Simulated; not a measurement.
# Au2Br6Pb2, r2SCAN: a self-consistent calculation at fixed positions

Program: an electronic-structure code (development build), plane waves with its own PAW datasets. The cell is a known structure type with other elements put in, at an estimated volume. It was generated, and needn't be a real material.

## Input

Lengths are in Å, energies in eV and positions fractional. Keys for the starting density, mixing and convergence are left out.

```yaml
crystal:
  lattice:
    - [0.0, 7.397516, 0.0]
    - [7.397516, 0.0, 0.0]
    - [3.698758, 3.698758, -5.399008]
  atoms:
    - { symbol: Au, position: [0.0, 0.0, 0.0] }
    - { symbol: Au, position: [0.5, 0.5, 0.0] }
    - { symbol: Br, position: [0.2258, 0.2258, 0.0] }
    - { symbol: Br, position: [0.2258, 0.7742, 0.0] }
    - { symbol: Br, position: [0.7742, 0.7742, 0.0] }
    - { symbol: Br, position: [0.7742, 0.2258, 0.0] }
    - { symbol: Br, position: [0.7139, 0.7139, 0.5722] }
    - { symbol: Br, position: [0.2861, 0.2861, 0.4278] }
    - { symbol: Pb, position: [0.75, 0.25, 0.5] }
    - { symbol: Pb, position: [0.25, 0.75, 0.5] }
kpoints:
  mp_grid: { grid: [3, 3, 4], shift: [0.0, 0.0, 0.0] }
magnetization:
  spin_polarized: false
scf:
  occupations: { method: fermi_dirac }
  lower_state_search: "off"
hamiltonian:
  pseudopotentials: { kind: paw }
  xc: r2scan
basis:
  ecutwfc: 500
```

## Result

- Free energy: -66927.0124 eV per cell, -6692.7012 eV per atom (its zero depends on the PAW datasets)
- Energy extrapolated to zero smearing: -66926.8940 eV per cell
- Valence electrons: 108
- k-points at the start of the run: 14
- Spin: not polarised

Electrons near each atom are the smooth valence density's integral over a sphere (radii in Å: Au 1.40, Br 1.40, Pb 1.40). The spheres may overlap, only waves up to 11 Å⁻¹ are summed, and the values aren't ionic charges.

| Atom | Electrons |
|---|---|
| Au 1 | 18.25 |
| Au 2 | 18.09 |
| Br 3 | 6.21 |
| Br 4 | 6.21 |
| Br 5 | 6.21 |
| Br 6 | 6.21 |
| Br 7 | 6.23 |
| Br 8 | 6.23 |
| Pb 9 | 11.67 |
| Pb 10 | 11.67 |

Long-wave Fourier components of the smooth valence density, as its integral over the cell times exp(-iG·r), in electrons:

| h k l | d, Å | Re | Im |
|---|---|---|---|
| 0 1 0 | 6.103 | 0.83 | 0.00 |
| 0 1 1 | 6.103 | 0.83 | 0.00 |
| 1 0 0 | 6.103 | 0.83 | 0.00 |
| 1 0 1 | 6.103 | 0.83 | 0.00 |
| 0 0 1 | 5.399 | 22.1 | 0.00 |
| 1 1 1 | 5.231 | 21.3 | 0.00 |
| 1 -1 0 | 5.231 | 21.3 | 0.00 |
| 1 1 0 | 3.757 | 38.5 | 0.00 |
| 1 1 2 | 3.757 | 38.5 | 0.00 |
| 1 -1 1 | 3.757 | 38.5 | 0.00 |
| 1 -1 -1 | 3.757 | 38.5 | 0.00 |
| 0 2 1 | 3.699 | 37.7 | 0.00 |
| 2 0 1 | 3.699 | 37.7 | 0.00 |
| 0 1 2 | 3.237 | 5.96 | 0.00 |

This state isn't known to be the ground state.
